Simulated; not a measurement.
# Al2TeGe2, PBE: a self-consistent calculation at fixed positions

Program: an electronic-structure code (development build), plane waves with its own PAW datasets. The cell is a known structure type with other elements put in, then strained and with its atoms displaced. It was generated, and needn't be a real material.

## Input

Lengths are in Å, energies in eV and positions fractional. Keys for the starting density, mixing and convergence are left out.

```yaml
crystal:
  lattice:
    - [4.451981, -0.004521, 0.003785]
    - [-2.229906, 3.80693, -0.018356]
    - [0.006019, -0.030229, 6.967739]
  atoms:
    - { symbol: Al, position: [0.350513, 0.684722, 0.657411] }
    - { symbol: Al, position: [0.659514, 0.321504, 0.339677] }
    - { symbol: Te, position: [0.985305, 0.978267, 0.002687] }
    - { symbol: Ge, position: [0.319634, 0.598636, 0.252352] }
    - { symbol: Ge, position: [0.613241, 0.313145, 0.756681] }
kpoints:
  mp_grid: { grid: [5, 5, 3], shift: [0.5, 0.0, 0.0] }
magnetization:
  spin_polarized: false
scf:
  occupations: { method: fermi_dirac }
  lower_state_search: "off"
hamiltonian:
  pseudopotentials: { kind: paw }
  xc: pbe
basis:
  ecutwfc: 420
```

## Result

- Free energy: -16643.5503 eV per cell, -3328.7101 eV per atom (its zero depends on the PAW datasets)
- Energy extrapolated to zero smearing: -16643.5013 eV per cell
- Valence electrons: 50
- k-points at the start of the run: 38
- Spin: not polarised

Electrons near each atom are the smooth valence density's integral over a sphere (radii in Å: Al 1.40, Te 1.40, Ge 1.40). The spheres may overlap, only waves up to 11 Å⁻¹ are summed, and the values aren't ionic charges.

| Atom | Electrons |
|---|---|
| Al 1 | 1.93 |
| Al 2 | 1.91 |
| Te 3 | 13.99 |
| Ge 4 | 12.91 |
| Ge 5 | 12.89 |

Long-wave Fourier components of the smooth valence density, as its integral over the cell times exp(-iG·r), in electrons:

| h k l | d, Å | Re | Im |
|---|---|---|---|
| 0 0 1 | 6.968 | 12.2 | -0.27 |
| 1 -1 0 | 3.846 | 4.82 | -0.12 |
| 1 0 0 | 3.839 | -2.90 | -1.71 |
| 0 1 0 | 3.805 | -2.85 | -2.18 |
| 0 0 2 | 3.484 | -11.0 | 0.82 |
| 1 -1 1 | 3.376 | 29.4 | -2.51 |
| 1 0 -1 | 3.367 | 25.5 | 5.02 |
| 1 -1 -1 | 3.359 | -8.29 | 0.45 |
| 1 0 1 | 3.358 | -4.60 | -2.26 |
| 0 1 -1 | 3.351 | -3.93 | -3.35 |
| 0 1 1 | 3.327 | 24.7 | 5.16 |
| 1 -1 2 | 2.590 | 13.1 | -1.21 |
| 1 0 -2 | 2.584 | 19.0 | 3.89 |
| 0 1 -2 | 2.580 | 17.8 | 4.88 |

This state isn't known to be the ground state.
